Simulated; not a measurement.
# F10Ge4Ca2, a composed functional: a self-consistent calculation at fixed positions

Program: an electronic-structure code (development build), plane waves with its own PAW datasets. The cell is a known structure type with other elements put in, at an estimated volume, with no exact symmetry. It was generated, and needn't be a real material.

## Input

Lengths are in Å, energies in eV and positions fractional. Keys for the starting density, mixing and convergence are left out.

```yaml
crystal:
  lattice:
    - [5.673, 0.0, 0.0]
    - [-1.670256, 5.532149, 0.0]
    - [-1.499647, -2.380953, 6.609369]
  atoms:
    - { symbol: F, position: [0.083, 0.68, 0.395] }
    - { symbol: Ge, position: [0.0, 0.0, 0.0] }
    - { symbol: Ge, position: [0.689, 0.314, 0.756] }
    - { symbol: F, position: [0.285, 0.869, 0.082] }
    - { symbol: F, position: [0.247, 0.349, 0.072] }
    - { symbol: Ca, position: [0.336, 0.675, 0.733] }
    - { symbol: F, position: [0.687, 0.093, 0.904] }
    - { symbol: Ge, position: [0.0, 0.998, 0.498] }
    - { symbol: Ca, position: [0.658, 0.317, 0.268] }
    - { symbol: F, position: [0.633, 0.761, 0.44] }
    - { symbol: F, position: [0.388, 0.231, 0.572] }
    - { symbol: F, position: [0.928, 0.066, 0.262] }
    - { symbol: F, position: [0.734, 0.63, 0.915] }
    - { symbol: Ge, position: [0.31, 0.677, 0.242] }
    - { symbol: F, position: [0.067, 0.925, 0.754] }
    - { symbol: F, position: [0.922, 0.301, 0.621] }
kpoints:
  mp_grid: { grid: [4, 4, 3], shift: [0.0, 0.5, 0.5] }
magnetization:
  spin_polarized: false
scf:
  occupations: { method: fermi_dirac, width: 0.0127 }
  lower_state_search: "off"
hamiltonian:
  pseudopotentials: { kind: paw }
  xc: { exchange: r2scan, correlation: pbe }
basis:
  ecutwfc: 500
```

## Result

- Free energy: -28943.8505 eV per cell, -1808.9907 eV per atom (its zero depends on the PAW datasets)
- Energy extrapolated to zero smearing: -28943.8485 eV per cell
- Valence electrons: 146
- k-points at the start of the run: 24
- Spin: not polarised

Electrons near each atom are the smooth valence density's integral over a sphere (radii in Å: F 0.96, Ge 1.40, Ca 1.40). The spheres may overlap, only waves up to 11 Å⁻¹ are summed, and the values aren't ionic charges.

| Atom | Electrons |
|---|---|
| F 1 | 6.85 |
| Ge 2 | 13.68 |
| Ge 3 | 14.48 |
| F 4 | 6.86 |
| F 5 | 6.84 |
| Ca 6 | 8.41 |
| F 7 | 6.84 |
| Ge 8 | 13.74 |
| Ca 9 | 8.41 |
| F 10 | 6.82 |
| F 11 | 6.84 |
| F 12 | 6.87 |
| F 13 | 6.84 |
| Ge 14 | 14.04 |
| F 15 | 6.86 |
| F 16 | 6.87 |

Long-wave Fourier components of the smooth valence density, as its integral over the cell times exp(-iG·r), in electrons:

| h k l | d, Å | Re | Im |
|---|---|---|---|
| 0 0 1 | 6.609 | -0.32 | 1.73 |
| 0 1 0 | 5.205 | 17.0 | 0.44 |
| 1 0 0 | 5.170 | 16.1 | 0.08 |
| 0 1 -1 | 4.994 | -11.4 | -0.33 |
| 1 0 -1 | 4.857 | 13.1 | -0.56 |
| 1 -1 0 | 4.594 | 4.78 | 0.50 |
| 1 -1 1 | 3.822 | 12.6 | -0.31 |
| 1 -1 -1 | 3.725 | -12.7 | 0.79 |
| 1 0 1 | 3.576 | -18.8 | -2.29 |
| 0 1 1 | 3.546 | 17.1 | 1.04 |
| 1 1 -1 | 3.399 | -2.40 | -0.47 |
| 0 1 -2 | 3.351 | 38.7 | 1.09 |
| 0 0 2 | 3.305 | -2.31 | 1.47 |
| 1 0 -2 | 3.276 | 41.5 | -1.68 |

This state isn't known to be the ground state.
